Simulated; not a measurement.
# F6PdZn, r2SCAN: a self-consistent calculation at fixed positions

Program: an electronic-structure code (development build), plane waves with its own PAW datasets. The cell matches entry 1537400 of the Crystallography Open Database, at 1.012 times its volume per atom.

## Input

Lengths are in Å, energies in eV and positions fractional. Keys for the starting density, mixing and convergence are left out.

```yaml
crystal:
  lattice:
    - [2.484908, 4.303981, 0.0]
    - [-2.484908, 4.303981, 0.0]
    - [0.0, -2.869321, 4.581598]
  atoms:
    - { symbol: F, position: [0.244, 0.624, 0.775] }
    - { symbol: F, position: [0.907, 0.244, 0.775] }
    - { symbol: F, position: [0.624, 0.907, 0.775] }
    - { symbol: F, position: [0.756, 0.376, 0.225] }
    - { symbol: F, position: [0.093, 0.756, 0.225] }
    - { symbol: F, position: [0.376, 0.093, 0.225] }
    - { symbol: Pd, position: [0.0, 0.0, 0.0] }
    - { symbol: Zn, position: [0.5, 0.5, 0.5] }
kpoints:
  mp_grid: { grid: [5, 5, 4], shift: [0.0, 0.0, 0.5] }
magnetization:
  spin_polarized: false
scf:
  occupations: { method: fermi_dirac, width: 0.0155 }
  lower_state_search: "off"
hamiltonian:
  pseudopotentials: { kind: paw }
  xc: r2scan
basis:
  ecutwfc: 500
```

## Result

- Free energy: -15167.3244 eV per cell, -1895.9155 eV per atom (its zero depends on the PAW datasets)
- Energy extrapolated to zero smearing: -15167.3244 eV per cell
- Valence electrons: 72
- k-points at the start of the run: 50
- Spin: not polarised

Electrons near each atom are the smooth valence density's integral over a sphere (radii in Å: F 0.96, Pd 1.40, Zn 1.40). The spheres may overlap, only waves up to 11 Å⁻¹ are summed, and the values aren't ionic charges.

| Atom | Electrons |
|---|---|
| F 1 | 6.77 |
| F 2 | 6.77 |
| F 3 | 6.77 |
| F 4 | 6.77 |
| F 5 | 6.77 |
| F 6 | 6.77 |
| Pd 7 | 18.71 |
| Zn 8 | 11.20 |

Long-wave Fourier components of the smooth valence density, as its integral over the cell times exp(-iG·r), in electrons:

| h k l | d, Å | Re | Im |
|---|---|---|---|
| 0 0 1 | 4.582 | 10.4 | 0.00 |
| 0 1 0 | 4.107 | 6.10 | 0.00 |
| 1 0 0 | 4.107 | 6.10 | 0.00 |
| 1 1 -1 | 4.107 | 6.10 | 0.00 |
| 1 1 0 | 3.648 | 25.1 | 0.00 |
| 0 1 -1 | 3.648 | 25.1 | 0.00 |
| 1 0 -1 | 3.648 | 25.1 | 0.00 |
| 0 1 1 | 2.685 | 15.8 | 0.00 |
| 1 0 1 | 2.685 | 15.8 | 0.00 |
| 1 1 -2 | 2.685 | 15.8 | 0.00 |
| 1 2 -1 | 2.485 | 3.09 | 0.00 |
| 1 -1 0 | 2.485 | 3.09 | 0.00 |
| 2 1 -1 | 2.485 | 3.09 | 0.00 |
| 1 1 1 | 2.317 | 0.95 | 0.00 |

This state isn't known to be the ground state.
